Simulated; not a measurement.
# Sr2La4, PBE: a self-consistent calculation at fixed positions

Program: an electronic-structure code (development build), plane waves with its own PAW datasets. The cell is a slab in vacuum. It was generated, and needn't be a real material.

## Input

Lengths are in Å, energies in eV and positions fractional. Keys for the starting density, mixing and convergence are left out.

```yaml
crystal:
  lattice:
    - [7.443184, 0.0, 0.0]
    - [-0.043632, -5.331776, 0.0]
    - [0.0, 0.0, 19.76784725]
  atoms:
    - { symbol: Sr, position: [0.25646, 0.749411, 0.43323451] }
    - { symbol: Sr, position: [0.751119, 0.226256, 0.57000882] }
    - { symbol: La, position: [0.488963, 0.249726, 0.43495897] }
    - { symbol: La, position: [0.006028, 0.727417, 0.56948212] }
    - { symbol: La, position: [0.989869, 0.233569, 0.42999118] }
    - { symbol: La, position: [0.507332, 0.720703, 0.56481443] }
kpoints:
  mp_grid: { grid: [3, 4, 1], shift: [0.5, 0.0, 0.0] }
magnetization:
  spin_polarized: false
scf:
  occupations: { method: gaussian, width: 0.0309 }
  lower_state_search: "off"
hamiltonian:
  pseudopotentials: { kind: paw }
  xc: pbe
efield:
  axis: 3
  dipole_correction: true
basis:
  ecutwfc: 420
```

## Result

- Free energy: -32080.2729 eV per cell, -5346.7121 eV per atom (its zero depends on the PAW datasets)
- Energy extrapolated to zero smearing: -32080.2657 eV per cell
- Valence electrons: 64
- k-points at the start of the run: 7
- Spin: not polarised

Electrons near each atom are the smooth valence density's integral over a sphere (radii in Å: Sr 1.40, La 1.40). The spheres may overlap, only waves up to 11 Å⁻¹ are summed, and the values aren't ionic charges.

| Atom | Electrons |
|---|---|
| Sr 1 | 8.29 |
| Sr 2 | 8.27 |
| La 3 | 8.32 |
| La 4 | 8.28 |
| La 5 | 8.27 |
| La 6 | 8.32 |

Long-wave Fourier components of the smooth valence density, as its integral over the cell times exp(-iG·r), in electrons:

| h k l | d, Å | Re | Im |
|---|---|---|---|
| 0 0 1 | 19.768 | -56.8 | 0.14 |
| 0 0 2 | 9.884 | 38.3 | -0.18 |
| 1 0 0 | 7.443 | -0.32 | 0.02 |
| 1 0 1 | 6.966 | -6.52 | 0.20 |
| 1 0 -1 | 6.966 | 7.51 | -0.10 |
| 0 0 3 | 6.589 | -15.4 | 0.11 |
| 1 0 2 | 5.946 | 11.1 | -0.50 |
| 1 0 -2 | 5.946 | -12.9 | 0.03 |
| 0 1 0 | 5.332 | -0.59 | -0.07 |
| 0 1 1 | 5.148 | -5.32 | -0.83 |
| 0 1 -1 | 5.148 | 6.40 | 0.81 |
| 0 0 4 | 4.942 | -4.97 | 0.06 |
| 1 0 3 | 4.934 | -12.4 | 0.76 |
| 1 0 -3 | 4.934 | 15.1 | 0.11 |

This state isn't known to be the ground state.
